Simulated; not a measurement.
# CaTe, a composed functional: a self-consistent calculation at fixed positions

Program: an electronic-structure code (development build), plane waves with its own PAW datasets. The cell is strained, with displaced atoms. It was generated, and needn't be a real material.

## Input

Lengths are in Å, energies in eV and positions fractional. Keys for the starting density, mixing and convergence are left out.

```yaml
crystal:
  lattice:
    - [-0.150203, 3.264367, 3.277392]
    - [3.193578, -0.052203, 3.179392]
    - [3.021823, 2.994612, 0.119552]
  atoms:
    - { symbol: Ca, position: [0.976469, 0.94373, 0.969599] }
    - { symbol: Te, position: [0.431985, 0.582869, 0.489279] }
kpoints:
  mp_grid: { grid: [3, 3, 4], shift: [0, 0, 0] }
magnetization:
  spin_polarized: false
scf:
  occupations: { method: fermi_dirac }
hamiltonian:
  pseudopotentials: { kind: paw }
  xc: { exchange: pbe, correlation: pbe, exx: { coeff: 0.209 } }
basis:
  ecutwfc: 420
```

## Result

The hybrid ran on the mesh above. Its free energy and density were then corrected to a 5×5×5 mesh, by adding the change that a PBE run showed between the two meshes.

- Free energy: -8803.5693 eV per cell, -4401.7847 eV per atom (its zero depends on the PAW datasets)
- Valence electrons: 26
- k-points at the start of the run: 19
- Spin: not polarised

Electrons near each atom are the smooth valence density's integral over a sphere (radii in Å: Ca 1.40, Te 1.40). The spheres may overlap, only waves up to 11 Å⁻¹ are summed, and the values aren't ionic charges.

| Atom | Electrons |
|---|---|
| Ca 1 | 8.48 |
| Te 2 | 14.32 |

Long-wave Fourier components of the smooth valence density, as the integral over the cell of the density times exp(-iG·r), in electrons:

| h k l | d, Å | Re | Im |
|---|---|---|---|
| 1 0 0 | 3.856 | -3.86 | -3.80 |
| 0 1 0 | 3.700 | -3.57 | 7.86 |
| 1 1 1 | 3.621 | -6.05 | 4.42 |
| 0 0 1 | 3.441 | -4.45 | 0.47 |
| 0 1 1 | 3.170 | 13.9 | -1.34 |
| 1 1 0 | 3.163 | 14.9 | 1.87 |
| 1 0 1 | 3.138 | 14.1 | 6.59 |
| 1 -1 0 | 2.353 | 8.56 | 5.00 |
| 2 1 1 | 2.309 | 9.46 | 6.02 |
| 1 2 1 | 2.253 | 8.02 | 0.06 |
| 1 0 -1 | 2.226 | 10.5 | 2.22 |
| 0 1 -1 | 2.154 | 9.40 | -2.99 |
| 1 1 2 | 2.125 | 8.90 | 3.29 |
| 2 0 1 | 1.987 | -0.36 | -2.99 |

This state isn't known to be the ground state.
